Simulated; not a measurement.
# Si12, LDA: a self-consistent calculation at fixed positions

Program: an electronic-structure code (development build), plane waves with its own PAW datasets. The cell is a known structure type with other elements put in, then strained and with its atoms displaced. It was generated, and needn't be a real material.

## Input

Lengths are in Å, energies in eV and positions fractional. Keys for the starting density, mixing and convergence are left out.

```yaml
crystal:
  lattice:
    - [6.482929, -0.049142, -0.119361]
    - [-3.357526, 1.946128, 5.753701]
    - [3.284023, -5.557519, -0.138055]
  atoms:
    - { symbol: Si, position: [0.001384, 0.681752, 0.028299] }
    - { symbol: Si, position: [0.99133, 0.698622, 0.689465] }
    - { symbol: Si, position: [0.671698, 0.682579, 0.016095] }
    - { symbol: Si, position: [0.98788, 0.33211, 0.009325] }
    - { symbol: Si, position: [0.348458, 0.321173, 0.983291] }
    - { symbol: Si, position: [0.987209, 0.301765, 0.329028] }
    - { symbol: Si, position: [0.212209, 0.073005, 0.216221] }
    - { symbol: Si, position: [0.214924, 0.087973, 0.637963] }
    - { symbol: Si, position: [0.627352, 0.069899, 0.230446] }
    - { symbol: Si, position: [0.780737, 0.910835, 0.768082] }
    - { symbol: Si, position: [0.365939, 0.918324, 0.77773] }
    - { symbol: Si, position: [0.78888, 0.925436, 0.362647] }
kpoints:
  mp_grid: { grid: [4, 3, 4], shift: [0.5, 0.0, 0.0] }
magnetization:
  spin_polarized: false
scf:
  occupations: { method: fermi_dirac }
  lower_state_search: "off"
hamiltonian:
  pseudopotentials: { kind: paw }
  xc: lda
basis:
  ecutwfc: 420
```

## Result

- Free energy: -7292.9318 eV per cell, -607.7443 eV per atom (its zero depends on the PAW datasets)
- Energy extrapolated to zero smearing: -7292.8325 eV per cell
- Valence electrons: 48
- k-points at the start of the run: 24
- Spin: not polarised

Electrons near each atom are the smooth valence density's integral over a sphere (radii in Å: Si 1.40). The spheres may overlap, only waves up to 11 Å⁻¹ are summed, and the values aren't ionic charges.

| Atom | Electrons |
|---|---|
| Si 1 | 4.11 |
| Si 2 | 4.14 |
| Si 3 | 4.25 |
| Si 4 | 3.94 |
| Si 5 | 3.95 |
| Si 6 | 4.07 |
| Si 7 | 3.97 |
| Si 8 | 3.78 |
| Si 9 | 3.77 |
| Si 10 | 3.82 |
| Si 11 | 3.73 |
| Si 12 | 4.05 |

Long-wave Fourier components of the smooth valence density, as its integral over the cell times exp(-iG·r), in electrons:

| h k l | d, Å | Re | Im |
|---|---|---|---|
| 0 1 0 | 5.663 | 8.09 | 0.40 |
| 1 -1 1 | 5.415 | 6.17 | -0.20 |
| 1 0 0 | 5.254 | 6.57 | 0.67 |
| 0 0 1 | 5.217 | 6.50 | -0.47 |
| 0 1 -1 | 4.694 | 1.21 | 0.53 |
| 1 -1 0 | 4.687 | 2.82 | -0.48 |
| 1 0 1 | 4.596 | 2.07 | -0.66 |
| 1 -2 1 | 3.466 | -5.93 | -0.02 |
| 1 1 0 | 3.347 | -5.92 | 0.02 |
| 0 1 1 | 3.325 | -6.46 | 0.23 |
| 2 -1 1 | 3.240 | -2.22 | 0.41 |
| 1 -1 2 | 3.225 | -2.07 | -0.22 |
| 1 0 -1 | 3.185 | -1.89 | 0.23 |
| 0 2 -1 | 2.931 | -1.13 | 0.45 |

This state isn't known to be the ground state.
